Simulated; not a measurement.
# Sc9S9, PBE: a self-consistent calculation at fixed positions

Program: an electronic-structure code (development build), plane waves with its own PAW datasets. The cell is a slab in vacuum. It was generated, and needn't be a real material.

## Input

Lengths are in Å, energies in eV and positions fractional. Keys for the starting density, mixing and convergence are left out.

```yaml
crystal:
  lattice:
    - [3.664877, 0.0, 0.0]
    - [0.030575, 3.596396, 0.0]
    - [0.0, 0.0, 32.260862]
  atoms:
    - { symbol: Sc, position: [0.736494, 0.242996, 0.040524] }
    - { symbol: Sc, position: [0.252192, 0.745514, 0.118867] }
    - { symbol: Sc, position: [0.743888, 0.237234, 0.202836] }
    - { symbol: Sc, position: [0.231008, 0.720883, 0.278207] }
    - { symbol: Sc, position: [0.743247, 0.205632, 0.360516] }
    - { symbol: Sc, position: [0.214025, 0.711265, 0.440527] }
    - { symbol: Sc, position: [0.711148, 0.192918, 0.519954] }
    - { symbol: Sc, position: [0.205838, 0.688449, 0.603164] }
    - { symbol: Sc, position: [0.715712, 0.158829, 0.679565] }
    - { symbol: S, position: [0.251265, 0.75977, 0.038274] }
    - { symbol: S, position: [0.72984, 0.24648, 0.119737] }
    - { symbol: S, position: [0.258281, 0.727276, 0.199085] }
    - { symbol: S, position: [0.759969, 0.206499, 0.279338] }
    - { symbol: S, position: [0.241759, 0.702273, 0.358842] }
    - { symbol: S, position: [0.742312, 0.195335, 0.441078] }
    - { symbol: S, position: [0.223327, 0.689361, 0.520476] }
    - { symbol: S, position: [0.716129, 0.177784, 0.599099] }
    - { symbol: S, position: [0.213842, 0.671405, 0.677849] }
kpoints:
  mp_grid: { grid: [5, 5, 1], shift: [0.0, 0.5, 0.0] }
magnetization:
  spin_polarized: false
scf:
  occupations: { method: fermi_dirac }
  lower_state_search: "off"
hamiltonian:
  pseudopotentials: { kind: paw }
  xc: pbe
basis:
  ecutwfc: 420
```

## Result

- Free energy: -27373.2753 eV per cell, -1520.7375 eV per atom (its zero depends on the PAW datasets)
- Energy extrapolated to zero smearing: -27373.1049 eV per cell
- Valence electrons: 153
- k-points at the start of the run: 13
- Spin: not polarised

Electrons near each atom are the smooth valence density's integral over a sphere (radii in Å: Sc 1.40, S 1.32). The spheres may overlap, only waves up to 11 Å⁻¹ are summed, and the values aren't ionic charges.

| Atom | Electrons |
|---|---|
| Sc 1 | 9.68 |
| Sc 2 | 9.76 |
| Sc 3 | 9.78 |
| Sc 4 | 9.79 |
| Sc 5 | 9.73 |
| Sc 6 | 9.77 |
| Sc 7 | 9.77 |
| Sc 8 | 9.82 |
| Sc 9 | 9.67 |
| S 10 | 5.51 |
| S 11 | 5.58 |
| S 12 | 5.59 |
| S 13 | 5.62 |
| S 14 | 5.57 |
| S 15 | 5.60 |
| S 16 | 5.58 |
| S 17 | 5.59 |
| S 18 | 5.56 |

Long-wave Fourier components of the smooth valence density, as its integral over the cell times exp(-iG·r), in electrons:

| h k l | d, Å | Re | Im |
|---|---|---|---|
| 0 0 1 | 32.261 | -33.3 | -40.1 |
| 0 0 2 | 16.130 | 6.15 | -33.6 |
| 0 0 3 | 10.754 | 10.5 | -4.67 |
| 0 0 4 | 8.065 | -5.76 | -2.16 |
| 0 0 5 | 6.452 | -4.36 | -16.7 |
| 0 0 6 | 5.377 | 5.57 | -8.97 |
| 0 0 7 | 4.609 | -1.20 | 1.04 |
| 0 0 8 | 4.033 | -3.90 | -5.50 |
| 1 0 0 | 3.665 | 0.13 | 3.69 |
| 1 0 1 | 3.641 | -3.73 | 0.39 |
| 1 0 -1 | 3.641 | -0.65 | 1.56 |
| 0 1 0 | 3.596 | 2.81 | -2.68 |
| 0 0 9 | 3.584 | 2.06 | -13.7 |
| 0 1 1 | 3.574 | 0.25 | -0.48 |

This state isn't known to be the ground state.
